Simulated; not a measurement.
# CTa2B2Ce, LDA: a self-consistent calculation at fixed positions

Program: an electronic-structure code (development build), plane waves with its own PAW datasets. The cell is a known structure type with other elements put in, then strained and with its atoms displaced. It was generated, and needn't be a real material.

## Input

Lengths are in Å, energies in eV and positions fractional. Keys for the starting density, mixing and convergence are left out.

```yaml
crystal:
  lattice:
    - [-0.091985, 3.920515, -0.032044]
    - [3.842009, -0.091985, -0.045437]
    - [1.935169, 1.95669, -5.073776]
  atoms:
    - { symbol: C, position: [0.001353, 0.001428, 0.999145] }
    - { symbol: Ta, position: [0.748224, 0.252462, 0.501511] }
    - { symbol: Ta, position: [0.250543, 0.748373, 0.507137] }
    - { symbol: B, position: [0.15193, 0.148875, 0.699543] }
    - { symbol: B, position: [0.850647, 0.848629, 0.292646] }
    - { symbol: Ce, position: [0.500763, 0.501696, 0.997622] }
kpoints:
  mp_grid: { grid: [5, 5, 4], shift: [0.5, 0.5, 0.5] }
magnetization:
  spin_polarized: true
  magnetic_field: -281.39
scf:
  occupations: { method: cold, width: 0.0726 }
hamiltonian:
  pseudopotentials: { kind: paw }
  xc: lda
basis:
  ecutwfc: 420
```

## Result

- Free energy: -26303.7803 eV per cell, -4383.9634 eV per atom (its zero depends on the PAW datasets)
- Energy extrapolated to zero smearing: -26303.7800 eV per cell
- Valence electrons: 48
- k-points at the start of the run: 50
- Spin: collinear
- Total spin moment of the cell: about -0.2 μB

Electrons near each atom are the smooth valence density's integral over a sphere (radii in Å: C 1.06, Ta 1.40, B 1.15, Ce 1.40). The spheres may overlap, only waves up to 11 Å⁻¹ are summed, and the values aren't ionic charges. The spin moments are the program's own, from other spheres that don't overlap.

| Atom | Electrons | Spin moment, μB |
|---|---|---|
| C 1 | 4.08 | 0.00 |
| Ta 2 | 11.96 | -0.01 |
| Ta 3 | 11.97 | -0.01 |
| B 4 | 3.77 | 0.00 |
| B 5 | 3.73 | 0.00 |
| Ce 6 | 9.53 | -0.10 |

Long-wave Fourier components of the smooth valence density, as its integral over the cell times exp(-iG·r), in electrons:

| h k l | d, Å | Re | Im |
|---|---|---|---|
| 0 0 1 | 5.033 | -9.87 | 0.66 |
| 1 0 1 | 3.672 | -0.70 | -0.04 |
| 1 0 0 | 3.629 | -1.29 | -0.02 |
| 0 1 1 | 3.616 | -1.15 | 0.05 |
| 0 1 0 | 3.557 | -1.28 | 0.05 |
| 1 -1 0 | 2.809 | -3.27 | -0.10 |
| 1 1 1 | 2.678 | -3.25 | 0.34 |
| 1 0 2 | 2.571 | -4.00 | -0.16 |
| 0 1 2 | 2.557 | -3.24 | -0.21 |
| 1 0 -1 | 2.527 | -3.47 | 0.11 |
| 0 0 2 | 2.517 | 13.9 | -0.57 |
| 0 1 -1 | 2.496 | -2.92 | 0.10 |
| 1 -1 -1 | 2.458 | 14.3 | 0.33 |
| 1 -1 1 | 2.447 | 14.2 | -0.14 |

This state isn't known to be the ground state. An open f shell has many self-consistent states, and a run often ends in a higher one.
